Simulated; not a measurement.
# GaMn3N, HSE06: a self-consistent calculation at fixed positions

Program: an electronic-structure code (development build), plane waves with its own PAW datasets. The cell is strained, with displaced atoms. It was generated, and needn't be a real material.

## Input

Lengths are in Å, energies in eV and positions fractional. Keys for the starting density, mixing and convergence are left out.

```yaml
crystal:
  lattice:
    - [3.889762, 0.018484, 0.011487]
    - [0.018484, 3.888311, 0.013146]
    - [0.011487, 0.013146, 3.879607]
  atoms:
    - { symbol: Ga, position: [0.991185, 0.995961, 0.993652], spin: 0.0 }
    - { symbol: Mn, position: [0.996009, 0.493359, 0.491187], spin: 4.5 }
    - { symbol: Mn, position: [0.47926, 0.987105, 0.508027], spin: 4.5 }
    - { symbol: Mn, position: [0.506595, 0.481276, 0.006268], spin: 4.5 }
    - { symbol: "N", position: [0.491242, 0.494377, 0.505085], spin: 0.0 }
kpoints:
  mp_grid: { grid: [5, 5, 5], shift: [0, 0, 0] }
magnetization:
  spin_polarized: true
scf:
  occupations: { method: fermi_dirac }
hamiltonian:
  pseudopotentials: { kind: paw }
  xc: hse06
basis:
  ecutwfc: 420
```

## Result

- Free energy: -15862.2550 eV per cell, -3172.4510 eV per atom (its zero depends on the PAW datasets)
- Energy extrapolated to zero smearing: -15862.2232 eV per cell
- Valence electrons: 63
- k-points at the start of the run: 63
- Spin: collinear
- Total spin moment of the cell: about 3.7 μB

Electrons near each atom are the smooth valence density's integral over a sphere (radii in Å: Ga 1.40, Mn 1.40, N 1.02). The spheres may overlap, only waves up to 11 Å⁻¹ are summed, and the values aren't ionic charges. The spin moments are the program's own, from other spheres that don't overlap.

| Atom | Electrons | Spin moment, μB |
|---|---|---|
| Ga 1 | 12.35 | -0.07 |
| Mn 2 | 14.96 | -3.25 |
| Mn 3 | 14.94 | 3.27 |
| Mn 4 | 14.94 | 3.29 |
| N 5 | 5.31 | -0.03 |

Long-wave Fourier components of the smooth valence density, as the integral over the cell of the density times exp(-iG·r), in electrons:

| h k l | d, Å | Re | Im |
|---|---|---|---|
| 1 0 0 | 3.890 | -5.33 | -0.40 |
| 0 1 0 | 3.888 | -5.43 | -0.80 |
| 0 0 1 | 3.880 | -5.45 | 0.01 |
| 1 1 0 | 2.763 | 2.19 | -0.99 |
| 0 1 1 | 2.756 | 1.96 | 0.46 |
| 1 0 1 | 2.755 | 2.01 | 1.69 |
| 1 0 -1 | 2.739 | 1.83 | 2.50 |
| 0 1 -1 | 2.737 | 2.17 | -2.88 |
| 1 -1 0 | 2.737 | 1.88 | -1.55 |
| 1 1 1 | 2.260 | 30.1 | 3.45 |
| 1 1 -1 | 2.241 | 29.8 | 3.23 |
| 1 -1 -1 | 2.237 | 29.9 | -0.98 |
| 1 -1 1 | 2.236 | 29.8 | -0.78 |
| 2 0 0 | 1.945 | 30.4 | 2.61 |

This state isn't known to be the ground state.
